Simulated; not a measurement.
# Y2O8Ga2Ni2, r2SCAN: a self-consistent calculation at fixed positions

Program: an electronic-structure code (development build), plane waves with its own PAW datasets. The cell is a known structure type with other elements put in, then strained and with its atoms displaced. It was generated, and needn't be a real material.

## Input

Lengths are in Å, energies in eV and positions fractional. Keys for the starting density, mixing and convergence are left out.

```yaml
crystal:
  lattice:
    - [2.992107, 4.536803, -0.013049]
    - [2.922609, -4.490984, -0.107022]
    - [0.137238, -0.070812, -6.717118]
  atoms:
    - { symbol: "Y", position: [0.707312, 0.344168, 0.750175] }
    - { symbol: "Y", position: [0.324311, 0.661321, 0.275471] }
    - { symbol: O, position: [0.194456, 0.729448, 0.943624] }
    - { symbol: O, position: [0.748183, 0.241696, 0.455077] }
    - { symbol: O, position: [0.751623, 0.230978, 0.027909] }
    - { symbol: O, position: [0.268056, 0.782557, 0.55237] }
    - { symbol: Ga, position: [0.349049, 0.660377, 0.738253] }
    - { symbol: Ga, position: [0.651792, 0.364296, 0.233364] }
    - { symbol: O, position: [0.685261, 0.758414, 0.745596] }
    - { symbol: O, position: [0.319652, 0.221845, 0.252826] }
    - { symbol: O, position: [0.7787, 0.72199, 0.268108] }
    - { symbol: O, position: [0.233112, 0.301375, 0.760297] }
    - { symbol: Ni, position: [0.018294, 0.02489, 0.989112] }
    - { symbol: Ni, position: [0.000922, 0.000232, 0.483996] }
kpoints:
  mp_grid: { grid: [4, 4, 3], shift: [0.0, 0.5, 0.0] }
magnetization:
  spin_polarized: false
scf:
  occupations: { method: gaussian, width: 0.0489 }
  lower_state_search: "off"
hamiltonian:
  pseudopotentials: { kind: paw }
  xc: r2scan
basis:
  ecutwfc: 500
```

## Result

- Free energy: -31541.6757 eV per cell, -2252.9768 eV per atom (its zero depends on the PAW datasets)
- Energy extrapolated to zero smearing: -31541.6654 eV per cell
- Valence electrons: 132
- k-points at the start of the run: 24
- Spin: not polarised

Electrons near each atom are the smooth valence density's integral over a sphere (radii in Å: Y 1.40, O 0.95, Ga 1.40, Ni 1.38). The spheres may overlap, only waves up to 11 Å⁻¹ are summed, and the values aren't ionic charges.

| Atom | Electrons |
|---|---|
| Y 1 | 9.13 |
| Y 2 | 8.88 |
| O 3 | 5.74 |
| O 4 | 5.79 |
| O 5 | 5.84 |
| O 6 | 6.02 |
| Ga 7 | 15.58 |
| Ga 8 | 14.62 |
| O 9 | 5.78 |
| O 10 | 5.81 |
| O 11 | 5.71 |
| O 12 | 5.71 |
| Ni 13 | 17.06 |
| Ni 14 | 17.04 |

Long-wave Fourier components of the smooth valence density, as its integral over the cell times exp(-iG·r), in electrons:

| h k l | d, Å | Re | Im |
|---|---|---|---|
| 0 0 1 | 6.712 | -1.46 | 0.97 |
| 1 0 0 | 4.981 | 11.7 | -0.88 |
| 0 1 0 | 4.909 | 10.0 | -1.19 |
| 1 -1 0 | 4.513 | 13.7 | -0.35 |
| 0 1 1 | 4.051 | -12.1 | -6.72 |
| 1 0 1 | 4.044 | 13.2 | 1.14 |
| 1 0 -1 | 3.957 | -7.94 | -0.63 |
| 0 1 -1 | 3.878 | 9.72 | -4.65 |
| 1 -1 -1 | 3.783 | 17.1 | 1.89 |
| 1 -1 1 | 3.708 | -16.6 | -5.28 |
| 0 0 2 | 3.356 | -4.98 | 6.02 |
| 1 1 0 | 2.955 | 54.0 | -4.32 |
| 0 1 2 | 2.831 | 42.7 | 0.14 |
| 1 0 2 | 2.813 | 43.3 | 6.17 |

This state isn't known to be the ground state.
